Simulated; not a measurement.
# Hg2N2Y2Se6, a composed functional: a self-consistent calculation at fixed positions

Program: an electronic-structure code (development build), plane waves with its own PAW datasets. The cell is a known structure type with other elements put in, at an estimated volume. It was generated, and needn't be a real material.

## Input

Lengths are in Å, energies in eV and positions fractional. Keys for the starting density, mixing and convergence are left out.

```yaml
crystal:
  lattice:
    - [3.845002, 0.0, 0.0]
    - [1.922501, -7.211313, 0.0]
    - [0.0, 0.0, -10.013613]
  atoms:
    - { symbol: Hg, position: [0.45284, 0.09432, 0.75] }
    - { symbol: Hg, position: [0.54716, 0.90568, 0.25] }
    - { symbol: "N", position: [0.74367, 0.51266, 0.75] }
    - { symbol: "N", position: [0.25633, 0.48734, 0.25] }
    - { symbol: "Y", position: [0.0, 0.0, 0.0] }
    - { symbol: "Y", position: [0.0, 0.0, 0.5] }
    - { symbol: Se, position: [0.3784, 0.2432, 0.95839] }
    - { symbol: Se, position: [0.6216, 0.7568, 0.45839] }
    - { symbol: Se, position: [0.6216, 0.7568, 0.04161] }
    - { symbol: Se, position: [0.3784, 0.2432, 0.54161] }
    - { symbol: Se, position: [0.06009, 0.87982, 0.75] }
    - { symbol: Se, position: [0.93991, 0.12018, 0.25] }
kpoints:
  mp_grid: { grid: [5, 3, 2], shift: [0.0, 0.5, 0.0] }
magnetization:
  spin_polarized: false
scf:
  occupations: { method: cold, width: 0.0634 }
  lower_state_search: "off"
hamiltonian:
  pseudopotentials: { kind: paw }
  xc: { exchange: pbe, correlation: vwn5 }
basis:
  ecutwfc: 420
```

## Result

- Free energy: -69419.3345 eV per cell, -5784.9445 eV per atom (its zero depends on the PAW datasets)
- Energy extrapolated to zero smearing: -69419.3350 eV per cell
- Valence electrons: 168
- k-points at the start of the run: 16
- Spin: not polarised

Electrons near each atom are the smooth valence density's integral over a sphere (radii in Å: Hg 1.40, N 1.02, Y 1.40, Se 1.40). The spheres may overlap, only waves up to 11 Å⁻¹ are summed, and the values aren't ionic charges.

| Atom | Electrons |
|---|---|
| Hg 1 | 19.13 |
| Hg 2 | 19.13 |
| N 3 | 4.10 |
| N 4 | 4.10 |
| Y 5 | 9.30 |
| Y 6 | 9.30 |
| Se 7 | 15.25 |
| Se 8 | 15.25 |
| Se 9 | 15.25 |
| Se 10 | 15.25 |
| Se 11 | 15.32 |
| Se 12 | 15.32 |

Long-wave Fourier components of the smooth valence density, as its integral over the cell times exp(-iG·r), in electrons:

| h k l | d, Å | Re | Im |
|---|---|---|---|
| 0 1 0 | 7.211 | 63.5 | 0.00 |
| 0 1 1 | 5.852 | 13.9 | 0.00 |
| 0 1 -1 | 5.852 | -13.9 | 0.00 |
| 0 0 2 | 5.007 | -5.40 | 0.00 |
| 0 1 2 | 4.113 | -19.8 | 0.00 |
| 0 1 -2 | 4.113 | -19.8 | 0.00 |
| 1 0 0 | 3.715 | -27.5 | 0.00 |
| 1 1 0 | 3.715 | -27.5 | 0.00 |
| 0 2 0 | 3.606 | -15.8 | 0.00 |
| 1 0 1 | 3.483 | 18.2 | 0.00 |
| 1 0 -1 | 3.483 | -18.2 | 0.00 |
| 1 1 1 | 3.483 | -18.2 | 0.00 |
| 1 1 -1 | 3.483 | 18.2 | 0.00 |
| 0 2 1 | 3.392 | 4.05 | 0.00 |

This state isn't known to be the ground state.
